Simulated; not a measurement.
# Hg2Ge2Sn2, a composed functional: a self-consistent calculation at fixed positions

Program: an electronic-structure code (development build), plane waves with its own PAW datasets. The cell is a known structure type with other elements put in, at an estimated volume. It was generated, and needn't be a real material.

## Input

Lengths are in Å, energies in eV and positions fractional. Keys for the starting density, mixing and convergence are left out.

```yaml
crystal:
  lattice:
    - [4.493232, 0.0, 0.0]
    - [-2.246616, 3.891257, 0.0]
    - [0.0, 0.0, 8.983691]
  atoms:
    - { symbol: Hg, position: [0.3333, 0.6667, 0.25] }
    - { symbol: Hg, position: [0.6666, 0.3333, 0.75] }
    - { symbol: Ge, position: [0.0, 0.0, 0.0] }
    - { symbol: Ge, position: [0.0, 0.0, 0.5] }
    - { symbol: Sn, position: [0.3333, 0.6667, 0.75] }
    - { symbol: Sn, position: [0.6666, 0.3333, 0.25] }
kpoints:
  mp_grid: { grid: [3, 3, 1], shift: [0, 0, 0] }
magnetization:
  spin_polarized: false
scf:
  occupations: { method: fermi_dirac, width: 0.1306 }
hamiltonian:
  pseudopotentials: { kind: paw }
  xc:
    exchange: hjs_pbesol
    correlation: pbesol
    exx: { coeff: 0.278, omega: 0.236 }
basis:
  ecutwfc: 420
```

## Result

The hybrid ran on the mesh above. Its free energy and density were then corrected to a 5×5×2 mesh, by adding the change that a PBEsol run showed between the two meshes.

- Free energy: -47911.2063 eV per cell, -7985.2010 eV per atom (its zero depends on the PAW datasets)
- Valence electrons: 96
- k-points at the start of the run: 4
- Spin: not polarised

Electrons near each atom are the smooth valence density's integral over a sphere (radii in Å: Hg 1.40, Ge 1.40, Sn 1.40). The spheres may overlap, only waves up to 11 Å⁻¹ are summed, and the values aren't ionic charges.

| Atom | Electrons |
|---|---|
| Hg 1 | 18.74 |
| Hg 2 | 18.74 |
| Ge 3 | 12.36 |
| Ge 4 | 12.36 |
| Sn 5 | 12.30 |
| Sn 6 | 12.30 |

Long-wave Fourier components of the smooth valence density, as its integral over the cell times exp(-iG·r), in electrons:

| h k l | d, Å | Re | Im |
|---|---|---|---|
| 0 0 2 | 4.492 | -30.2 | 0.00 |
| 0 1 0 | 3.891 | -3.04 | 0.00 |
| 1 0 0 | 3.891 | -3.05 | -0.01 |
| 1 -1 0 | 3.891 | -3.05 | -0.01 |
| 0 1 1 | 3.571 | 8.45 | 0.00 |
| 0 1 -1 | 3.571 | -8.45 | 0.00 |
| 1 0 1 | 3.571 | -8.45 | 0.00 |
| 1 0 -1 | 3.571 | 8.45 | 0.00 |
| 1 -1 1 | 3.571 | 8.45 | 0.00 |
| 1 -1 -1 | 3.571 | -8.45 | 0.00 |
| 0 1 2 | 2.941 | 39.1 | 0.00 |
| 0 1 -2 | 2.941 | 39.1 | 0.00 |
| 1 0 2 | 2.941 | 39.1 | 0.01 |
| 1 0 -2 | 2.941 | 39.1 | 0.01 |

This state isn't known to be the ground state.
